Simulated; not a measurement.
# Ag2Hg2As2S6, PBE: a self-consistent calculation at fixed positions

Program: an electronic-structure code (development build), plane waves with its own PAW datasets. The cell is strained, with displaced atoms. It was generated, and needn't be a real material.

## Input

Lengths are in Å, energies in eV and positions fractional. Keys for the starting density, mixing and convergence are left out.

```yaml
crystal:
  lattice:
    - [-7.73873, -0.006046, 0.006116]
    - [-1.420149, -5.672603, 3.018048]
    - [-1.411325, 5.676734, 3.029947]
  atoms:
    - { symbol: Ag, position: [0.75309, 0.959911, 0.006623] }
    - { symbol: Ag, position: [0.255371, 0.029792, 0.965286] }
    - { symbol: Hg, position: [0.216642, 0.704319, 0.351544] }
    - { symbol: Hg, position: [0.717165, 0.327142, 0.700053] }
    - { symbol: As, position: [0.707276, 0.646387, 0.374303] }
    - { symbol: As, position: [0.231939, 0.356613, 0.635496] }
    - { symbol: S, position: [0.606095, 0.419949, 0.441787] }
    - { symbol: S, position: [0.072579, 0.427143, 0.41112] }
    - { symbol: S, position: [0.025578, 0.166412, 0.754382] }
    - { symbol: S, position: [0.512541, 0.750752, 0.179295] }
    - { symbol: S, position: [0.552318, 0.034479, 0.781036] }
    - { symbol: S, position: [0.062702, 0.772959, 0.029305] }
kpoints:
  mp_grid: { grid: [3, 4, 4], shift: [0.5, 0.5, 0.0] }
magnetization:
  spin_polarized: false
scf:
  occupations: { method: fermi_dirac }
  lower_state_search: "off"
hamiltonian:
  pseudopotentials: { kind: paw }
  xc: pbe
basis:
  ecutwfc: 420
```

## Result

- Free energy: -57933.1368 eV per cell, -4827.7614 eV per atom (its zero depends on the PAW datasets)
- Energy extrapolated to zero smearing: -57933.1363 eV per cell
- Valence electrons: 144
- k-points at the start of the run: 24
- Spin: not polarised

Electrons near each atom are the smooth valence density's integral over a sphere (radii in Å: Ag 1.40, Hg 1.40, As 1.40, S 1.32). The spheres may overlap, only waves up to 11 Å⁻¹ are summed, and the values aren't ionic charges.

| Atom | Electrons |
|---|---|
| Ag 1 | 17.99 |
| Ag 2 | 18.07 |
| Hg 3 | 18.59 |
| Hg 4 | 18.61 |
| As 5 | 14.29 |
| As 6 | 13.88 |
| S 7 | 5.68 |
| S 8 | 5.36 |
| S 9 | 5.26 |
| S 10 | 5.28 |
| S 11 | 5.37 |
| S 12 | 5.25 |

Long-wave Fourier components of the smooth valence density, as the integral over the cell of the density times exp(-iG·r), in electrons:

| h k l | d, Å | Re | Im |
|---|---|---|---|
| 1 0 0 | 7.006 | -1.81 | -0.22 |
| 0 1 -1 | 5.675 | 5.66 | -3.56 |
| 0 0 1 | 5.340 | -0.87 | 5.95 |
| 0 1 0 | 5.331 | 3.06 | 2.46 |
| 1 0 1 | 5.312 | -5.61 | 2.53 |
| 1 1 0 | 5.312 | 4.63 | -3.35 |
| 1 1 -1 | 4.415 | -7.86 | 3.50 |
| 1 -1 1 | 4.405 | 9.67 | -2.15 |
| 1 0 -1 | 3.641 | 6.80 | 2.68 |
| 1 -1 0 | 3.635 | -3.72 | -2.13 |
| 2 1 0 | 3.617 | -1.52 | 13.1 |
| 2 0 1 | 3.614 | -2.48 | 9.84 |
| 2 0 0 | 3.503 | -59.3 | -29.3 |
| 1 1 1 | 3.339 | -5.17 | 0.95 |

This state isn't known to be the ground state.
